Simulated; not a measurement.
# Pt7Sb4La3, PBE: a self-consistent calculation at fixed positions

Program: an electronic-structure code (development build), plane waves with its own PAW datasets. The cell is a known structure type with other elements put in, then strained and with its atoms displaced. It was generated, and needn't be a real material.

## Input

Lengths are in Å, energies in eV and positions fractional. Keys for the starting density, mixing and convergence are left out.

```yaml
crystal:
  lattice:
    - [-0.041957, 4.158296, 0.111171]
    - [8.194746, -2.159677, 0.027346]
    - [-1.835163, 1.886795, -7.965249]
  atoms:
    - { symbol: Pt, position: [0.044005, 0.707759, 0.666019] }
    - { symbol: Pt, position: [0.965702, 0.293141, 0.310915] }
    - { symbol: Sb, position: [0.128719, 0.328013, 0.987778] }
    - { symbol: Sb, position: [0.882074, 0.705139, 0.014882] }
    - { symbol: Pt, position: [0.315061, 0.574545, 0.838747] }
    - { symbol: Pt, position: [0.636118, 0.380476, 0.146233] }
    - { symbol: La, position: [0.150996, 0.659311, 0.328153] }
    - { symbol: La, position: [0.84567, 0.324256, 0.685365] }
    - { symbol: Pt, position: [0.467691, 0.516584, 0.509622] }
    - { symbol: La, position: [0.513226, 0.006928, 0.007025] }
    - { symbol: Sb, position: [0.389211, 0.130206, 0.398075] }
    - { symbol: Sb, position: [0.659033, 0.860024, 0.569486] }
    - { symbol: Pt, position: [0.181114, 0.070206, 0.732037] }
    - { symbol: Pt, position: [0.801157, 0.930641, 0.271296] }
kpoints:
  mp_grid: { grid: [5, 3, 3], shift: [0.5, 0.5, 0.5] }
magnetization:
  spin_polarized: false
scf:
  occupations: { method: fermi_dirac, width: 0.0373 }
  lower_state_search: "off"
hamiltonian:
  pseudopotentials: { kind: paw }
  xc: pbe
basis:
  ecutwfc: 420
```

## Result

- Free energy: -132356.6757 eV per cell, -9454.0483 eV per atom (its zero depends on the PAW datasets)
- Energy extrapolated to zero smearing: -132356.6592 eV per cell
- Valence electrons: 219
- k-points at the start of the run: 23
- Spin: not polarised

Electrons near each atom are the smooth valence density's integral over a sphere (radii in Å: Pt 1.40, Sb 1.40, La 1.40). The spheres may overlap, only waves up to 11 Å⁻¹ are summed, and the values aren't ionic charges.

| Atom | Electrons |
|---|---|
| Pt 1 | 17.28 |
| Pt 2 | 17.30 |
| Sb 3 | 13.74 |
| Sb 4 | 13.49 |
| Pt 5 | 17.40 |
| Pt 6 | 17.48 |
| La 7 | 8.50 |
| La 8 | 8.45 |
| Pt 9 | 17.16 |
| La 10 | 8.31 |
| Sb 11 | 13.40 |
| Sb 12 | 13.42 |
| Pt 13 | 17.12 |
| Pt 14 | 17.30 |

Long-wave Fourier components of the smooth valence density, as its integral over the cell times exp(-iG·r), in electrons:

| h k l | d, Å | Re | Im |
|---|---|---|---|
| 0 0 1 | 7.994 | -11.3 | -1.80 |
| 0 1 0 | 7.951 | -14.4 | -1.44 |
| 0 1 -1 | 6.430 | 12.7 | -2.63 |
| 0 1 1 | 5.080 | -33.4 | -12.1 |
| 0 0 2 | 3.997 | -8.61 | -2.48 |
| 0 2 0 | 3.976 | -1.89 | 1.71 |
| 1 0 0 | 3.973 | 10.9 | -2.92 |
| 0 1 -2 | 3.957 | -29.0 | 7.01 |
| 0 2 -1 | 3.942 | -35.6 | 2.17 |
| 1 -1 1 | 3.932 | -1.69 | -1.00 |
| 1 -1 0 | 3.919 | 10.8 | 6.25 |
| 1 0 1 | 3.774 | 43.6 | 4.97 |
| 1 0 -1 | 3.374 | -20.6 | -3.88 |
| 1 -2 1 | 3.319 | -4.98 | 0.30 |

This state isn't known to be the ground state.
